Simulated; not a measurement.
# B5Se3Ca2, r2SCAN with spin-orbit coupling: a self-consistent calculation at fixed positions

Program: an electronic-structure code (development build), plane waves with its own PAW datasets. The cell is a known structure type with other elements put in, at an estimated volume. It was generated, and needn't be a real material.

## Input

Lengths are in Å, energies in eV and positions fractional. Keys for the starting density, mixing and convergence are left out.

```yaml
crystal:
  lattice:
    - [0.0, 4.480861, 0.0]
    - [0.628147, -2.24043, 5.721458]
    - [7.327111, -2.24043, 0.0]
  atoms:
    - { symbol: B, position: [0.39, 0.99, 0.29] }
    - { symbol: B, position: [0.11, 0.01, 0.71] }
    - { symbol: B, position: [0.487, 0.0, 0.894] }
    - { symbol: B, position: [0.593, 0.0, 0.106] }
    - { symbol: B, position: [0.69, 0.5, 0.5] }
    - { symbol: Se, position: [0.8694, 0.8659, 0.4025] }
    - { symbol: Se, position: [0.601, 0.1341, 0.5975] }
    - { symbol: Se, position: [0.0, 0.0, 0.0] }
    - { symbol: Ca, position: [0.0541, 0.4424, 0.2398] }
    - { symbol: Ca, position: [0.3719, 0.5576, 0.7602] }
kpoints:
  mp_grid: { grid: [5, 3, 3], shift: [0.5, 0.5, 0.5] }
magnetization:
  noncollinear: true
  spin_orbit: true
scf:
  occupations: { method: fermi_dirac }
hamiltonian:
  pseudopotentials: { kind: paw_fr }
  xc: r2scan
basis:
  ecutwfc: 500
```

## Result

- Free energy: -20840.7799 eV per cell, -2084.0780 eV per atom (its zero depends on the PAW datasets)
- Energy extrapolated to zero smearing: -20840.6953 eV per cell
- Valence electrons: 83
- k-points at the start of the run: 23
- Spin: spinor wavefunctions, with every site's spin moment under 0.01 μB

Electrons near each atom are the smooth valence density's integral over a sphere (radii in Å: B 1.15, Se 1.40, Ca 1.40). The spheres may overlap, only waves up to 11 Å⁻¹ are summed, and the values aren't ionic charges.

| Atom | Electrons |
|---|---|
| B 1 | 2.48 |
| B 2 | 2.48 |
| B 3 | 3.07 |
| B 4 | 3.07 |
| B 5 | 2.52 |
| Se 6 | 15.02 |
| Se 7 | 15.02 |
| Se 8 | 15.17 |
| Ca 9 | 8.30 |
| Ca 10 | 8.30 |

Long-wave Fourier components of the smooth valence density, as its integral over the cell times exp(-iG·r), in electrons:

| h k l | d, Å | Re | Im |
|---|---|---|---|
| 0 0 1 | 7.283 | -8.20 | 0.00 |
| 0 1 0 | 5.721 | 25.2 | 0.00 |
| 0 1 1 | 4.759 | 9.32 | 0.00 |
| 0 1 -1 | 4.278 | -3.68 | 0.00 |
| 1 0 0 | 4.054 | 8.40 | 9.83 |
| 1 -1 -1 | 4.054 | 8.40 | 9.83 |
| 1 0 -1 | 3.970 | 7.53 | 4.55 |
| 1 -1 0 | 3.970 | 7.53 | 4.56 |
| 0 0 2 | 3.642 | 7.11 | 0.00 |
| 0 1 2 | 3.236 | 7.59 | 0.00 |
| 1 0 1 | 3.229 | 14.8 | -30.1 |
| 1 -1 -2 | 3.229 | 14.8 | -30.1 |
| 1 0 -2 | 3.104 | 8.17 | 0.89 |
| 1 -1 1 | 3.104 | 8.17 | 0.89 |

This state isn't known to be the ground state.
